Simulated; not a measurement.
# Te2Rb4O6, PBE: a self-consistent calculation at fixed positions

Program: an electronic-structure code (development build), plane waves with its own PAW datasets. The cell is disordered. It was generated, and needn't be a real material.

## Input

Lengths are in Å, energies in eV and positions fractional. Keys for the starting density, mixing and convergence are left out.

```yaml
crystal:
  lattice:
    - [6.573484, 0.248477, -0.191331]
    - [0.853239, 6.62571, 0.197876]
    - [0.238971, -0.877027, 6.621298]
  atoms:
    - { symbol: Te, position: [0.759607, 0.161889, 0.579234] }
    - { symbol: Te, position: [0.345631, 0.374651, 0.191592] }
    - { symbol: Rb, position: [0.45261, 0.990038, 0.877996] }
    - { symbol: Rb, position: [0.152153, 0.393153, 0.624891] }
    - { symbol: O, position: [0.37383, 0.630319, 0.007792] }
    - { symbol: O, position: [0.737284, 0.254217, 0.057461] }
    - { symbol: Rb, position: [0.961704, 0.860984, 0.930031] }
    - { symbol: Rb, position: [0.255619, 0.851921, 0.384004] }
    - { symbol: O, position: [0.662199, 0.620494, 0.027473] }
    - { symbol: O, position: [0.998525, 0.238937, 0.194089] }
    - { symbol: O, position: [0.635927, 0.063162, 0.253129] }
    - { symbol: O, position: [0.746809, 0.726375, 0.464317] }
kpoints:
  mp_grid: { grid: [3, 3, 3], shift: [0.5, 0.5, 0.5] }
magnetization:
  spin_polarized: false
scf:
  occupations: { method: fermi_dirac }
  lower_state_search: "off"
hamiltonian:
  pseudopotentials: { kind: paw }
  xc: pbe
basis:
  ecutwfc: 420
```

## Result

- Free energy: -30417.8232 eV per cell, -2534.8186 eV per atom (its zero depends on the PAW datasets)
- Energy extrapolated to zero smearing: -30417.6681 eV per cell
- Valence electrons: 104
- k-points at the start of the run: 14
- Spin: not polarised

Electrons near each atom are the smooth valence density's integral over a sphere (radii in Å: Te 1.40, Rb 1.40, O 0.95). The spheres may overlap, only waves up to 11 Å⁻¹ are summed, and the values aren't ionic charges.

| Atom | Electrons |
|---|---|
| Te 1 | 13.89 |
| Te 2 | 13.91 |
| Rb 3 | 7.53 |
| Rb 4 | 7.49 |
| O 5 | 5.41 |
| O 6 | 5.22 |
| Rb 7 | 7.48 |
| Rb 8 | 7.47 |
| O 9 | 5.24 |
| O 10 | 5.29 |
| O 11 | 5.31 |
| O 12 | 5.24 |

Long-wave Fourier components of the smooth valence density, as its integral over the cell times exp(-iG·r), in electrons:

| h k l | d, Å | Re | Im |
|---|---|---|---|
| 0 0 1 | 6.651 | 6.81 | -13.6 |
| 0 1 0 | 6.561 | 4.71 | -14.2 |
| 1 0 0 | 6.491 | -8.62 | 5.69 |
| 1 1 0 | 5.050 | 7.45 | 13.4 |
| 0 1 -1 | 4.918 | -0.53 | -1.99 |
| 1 0 1 | 4.688 | -17.1 | 1.02 |
| 1 0 -1 | 4.604 | -1.54 | -13.3 |
| 0 1 1 | 4.458 | -13.0 | 12.0 |
| 1 -1 0 | 4.275 | -2.69 | 16.9 |
| 1 1 -1 | 4.146 | 0.49 | -0.02 |
| 1 1 1 | 3.908 | 5.81 | -3.67 |
| 1 -1 1 | 3.727 | 12.0 | -13.6 |
| 1 -1 -1 | 3.479 | 7.64 | 4.34 |
| 0 0 2 | 3.326 | 10.2 | -12.8 |

This state isn't known to be the ground state.
